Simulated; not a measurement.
# Ir4Ge8Tb4, LDA +U: a self-consistent calculation at fixed positions

Program: an electronic-structure code (development build), plane waves with its own PAW datasets. The cell matches entry 1526085 of the Crystallography Open Database, at 1.000 times its volume per atom.

## Input

Lengths are in Å, energies in eV and positions fractional. Keys for the starting density, mixing and convergence are left out.

```yaml
crystal:
  lattice:
    - [0.0, 0.0, 8.809958]
    - [4.258153, 0.0, 0.0]
    - [2.129076, 7.969709, -4.404979]
  atoms:
    - { symbol: Ir, position: [0.3962, 0.3553, 0.2894] }
    - { symbol: Ir, position: [0.1068, 0.6447, 0.7106] }
    - { symbol: Ir, position: [0.6038, 0.6447, 0.7106] }
    - { symbol: Ir, position: [0.8932, 0.3553, 0.2894] }
    - { symbol: Ge, position: [0.6443, 0.2026, 0.5948] }
    - { symbol: Ge, position: [0.0495, 0.7974, 0.4052] }
    - { symbol: Ge, position: [0.3557, 0.7974, 0.4052] }
    - { symbol: Ge, position: [0.9505, 0.2026, 0.5948] }
    - { symbol: Ge, position: [0.5739, 0.4261, 0.1478] }
    - { symbol: Ge, position: [0.4261, 0.5739, 0.8522] }
    - { symbol: Tb, position: [0.2575, 0.0, 0.0] }
    - { symbol: Tb, position: [0.7425, 0.0, 0.0] }
    - { symbol: Ge, position: [0.0761, 0.4239, 0.1522] }
    - { symbol: Ge, position: [0.9239, 0.5761, 0.8478] }
    - { symbol: Tb, position: [0.7106, 0.7894, 0.4212] }
    - { symbol: Tb, position: [0.2894, 0.2106, 0.5788] }
kpoints:
  mp_grid: { grid: [3, 5, 3], shift: [0.0, 0.5, 0.0] }
magnetization:
  spin_polarized: false
scf:
  occupations: { method: fermi_dirac }
hamiltonian:
  pseudopotentials: { kind: paw }
  xc: lda
  hubbard:
    projectors: all-electron-ortho-atomic
    sites: [{ species: Tb, l: f, u: 7.14, j: 0.46 }]
basis:
  ecutwfc: 420
```

## Result

- Free energy: -119300.1279 eV per cell, -7456.2580 eV per atom (its zero depends on the PAW datasets)
- Energy extrapolated to zero smearing: -119299.9898 eV per cell
- Valence electrons: 256
- k-points at the start of the run: 23 (the crystal's symmetry wasn't imposed)
- Spin: not polarised

Electrons near each atom are the smooth valence density's integral over a sphere (radii in Å: Ir 1.40, Ge 1.40, Tb 1.40). The spheres may overlap, only waves up to 11 Å⁻¹ are summed, and the values aren't ionic charges.

| Atom | Electrons |
|---|---|
| Ir 1 | 16.28 |
| Ir 2 | 16.28 |
| Ir 3 | 16.28 |
| Ir 4 | 16.28 |
| Ge 5 | 13.32 |
| Ge 6 | 13.32 |
| Ge 7 | 13.32 |
| Ge 8 | 13.32 |
| Ge 9 | 13.36 |
| Ge 10 | 13.36 |
| Tb 11 | 16.68 |
| Tb 12 | 16.68 |
| Ge 13 | 13.16 |
| Ge 14 | 13.16 |
| Tb 15 | 16.90 |
| Tb 16 | 16.90 |

Eigenvalues of the Hubbard occupation matrices (for one spin):

- Tb 11 4f: 0.01 0.02 0.06 1.00 1.00 1.00 1.00
- Tb 12 4f: 0.01 0.02 0.06 1.00 1.00 1.00 1.00
- Tb 15 4f: 0.02 0.02 0.03 1.00 1.00 1.00 1.00
- Tb 16 4f: 0.02 0.02 0.03 1.00 1.00 1.00 1.00

Long-wave Fourier components of the smooth valence density, as its integral over the cell times exp(-iG·r), in electrons:

| h k l | d, Å | Re | Im |
|---|---|---|---|
| 0 0 1 | 7.970 | -23.9 | 0.00 |
| 1 0 0 | 7.711 | -1.89 | 0.00 |
| 1 0 -1 | 7.711 | -1.89 | 0.00 |
| 1 0 1 | 4.550 | -2.61 | 0.00 |
| 1 0 -2 | 4.550 | -2.61 | 0.00 |
| 2 0 -1 | 4.405 | -22.3 | 0.00 |
| 0 1 0 | 4.114 | -23.2 | 0.00 |
| 0 1 1 | 4.114 | -23.2 | 0.00 |
| 0 0 2 | 3.985 | 1.79 | 0.00 |
| 2 0 0 | 3.855 | -0.83 | 0.00 |
| 2 0 -2 | 3.855 | -0.83 | 0.00 |
| 1 1 0 | 3.834 | -2.92 | 0.00 |
| 1 -1 -1 | 3.834 | -2.91 | 0.00 |
| 1 1 -1 | 3.455 | 1.84 | 0.00 |

This state isn't known to be the ground state.
